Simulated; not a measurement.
# AgHo, PBE: a self-consistent calculation at fixed positions

Program: an electronic-structure code (development build), plane waves with its own PAW datasets. The cell is a known structure type with other elements put in, at an estimated volume. It was generated, and needn't be a real material.

## Input

Lengths are in Å, energies in eV and positions fractional. Keys for the starting density, mixing and convergence are left out.

```yaml
crystal:
  lattice:
    - [3.676516, 0.0, 0.0]
    - [0.0, 3.676516, 0.0]
    - [0.0, 0.0, 3.652816]
  atoms:
    - { symbol: Ag, position: [0.5, 0.5, 0.5] }
    - { symbol: Ho, position: [0.0, 0.0, 0.0] }
kpoints:
  mp_grid: { grid: [5, 5, 5], shift: [0.5, 0.5, 0.0] }
magnetization:
  spin_polarized: false
scf:
  occupations: { method: fermi_dirac }
  lower_state_search: "off"
hamiltonian:
  pseudopotentials: { kind: paw }
  xc: pbe
basis:
  ecutwfc: 420
```

## Result

- Free energy: -18908.3025 eV per cell, -9454.1513 eV per atom (its zero depends on the PAW datasets)
- Energy extrapolated to zero smearing: -18907.9519 eV per cell
- Valence electrons: 40
- k-points at the start of the run: 18
- Spin: not polarised

Electrons near each atom are the smooth valence density's integral over a sphere (radii in Å: Ag 1.40, Ho 1.40). The spheres may overlap, only waves up to 11 Å⁻¹ are summed, and the values aren't ionic charges.

| Atom | Electrons |
|---|---|
| Ag 1 | 18.08 |
| Ho 2 | 18.92 |

Long-wave Fourier components of the smooth valence density, as its integral over the cell times exp(-iG·r), in electrons:

| h k l | d, Å | Re | Im |
|---|---|---|---|
| 0 1 0 | 3.676 | 0.95 | 0.00 |
| 1 0 0 | 3.676 | 0.95 | 0.00 |
| 0 0 1 | 3.653 | 0.95 | 0.00 |
| 1 1 0 | 2.600 | 23.4 | 0.00 |
| 1 -1 0 | 2.600 | 23.4 | 0.00 |
| 0 1 1 | 2.591 | 23.4 | 0.00 |
| 0 1 -1 | 2.591 | 23.4 | 0.00 |
| 1 0 1 | 2.591 | 23.4 | 0.00 |
| 1 0 -1 | 2.591 | 23.4 | 0.00 |
| 1 1 1 | 2.118 | 1.24 | 0.00 |
| 1 1 -1 | 2.118 | 1.24 | 0.00 |
| 1 -1 1 | 2.118 | 1.24 | 0.00 |
| 1 -1 -1 | 2.118 | 1.24 | 0.00 |
| 0 2 0 | 1.838 | 15.8 | 0.00 |

This state isn't known to be the ground state.
